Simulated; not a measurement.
# Ge, PBE: a self-consistent calculation at fixed positions

Program: an electronic-structure code (development build), plane waves with its own PAW datasets. The cell is a known structure type with other elements put in, at an estimated volume. It was generated, and needn't be a real material.

## Input

Lengths are in Å, energies in eV and positions fractional. Keys for the starting density, mixing and convergence are left out.

```yaml
crystal:
  lattice:
    - [-1.611531, 1.611531, 1.611531]
    - [1.611531, -1.611531, 1.611531]
    - [1.611531, 1.611531, -1.611531]
  atoms:
    - { symbol: Ge, position: [0.0, 0.0, 0.0] }
kpoints:
  mp_grid: { grid: [8, 8, 8], shift: [0.5, 0.5, 0.5] }
magnetization:
  spin_polarized: false
scf:
  occupations: { method: fermi_dirac, width: 0.0161 }
  lower_state_search: "off"
hamiltonian:
  pseudopotentials: { kind: paw }
  xc: pbe
basis:
  ecutwfc: 420
```

## Result

- Free energy: -4294.4959 eV per cell, -4294.4959 eV per atom (its zero depends on the PAW datasets)
- Energy extrapolated to zero smearing: -4294.4946 eV per cell
- Valence electrons: 14
- k-points at the start of the run: 26
- Spin: not polarised

Electrons near each atom are the smooth valence density's integral over a sphere (radii in Å: Ge 1.40). The spheres may overlap, only waves up to 11 Å⁻¹ are summed, and the values aren't ionic charges.

| Atom | Electrons |
|---|---|
| Ge 1 | 12.87 |

Long-wave Fourier components of the smooth valence density, as its integral over the cell times exp(-iG·r), in electrons:

| h k l | d, Å | Re | Im |
|---|---|---|---|
| 0 0 1 | 2.279 | 8.05 | 0.00 |
| 0 1 0 | 2.279 | 8.05 | 0.00 |
| 0 1 -1 | 2.279 | 8.05 | 0.00 |
| 1 0 0 | 2.279 | 8.05 | 0.00 |
| 1 0 -1 | 2.279 | 8.05 | 0.00 |
| 1 -1 0 | 2.279 | 8.05 | 0.00 |
| 1 1 -1 | 1.611 | 6.02 | 0.00 |
| 1 -1 1 | 1.611 | 6.02 | 0.00 |
| 1 -1 -1 | 1.611 | 6.02 | 0.00 |
| 0 1 1 | 1.316 | 4.87 | 0.00 |
| 0 1 -2 | 1.316 | 4.87 | 0.00 |
| 0 2 -1 | 1.316 | 4.87 | 0.00 |
| 1 0 1 | 1.316 | 4.87 | 0.00 |
| 1 0 -2 | 1.316 | 4.87 | 0.00 |

This state isn't known to be the ground state.
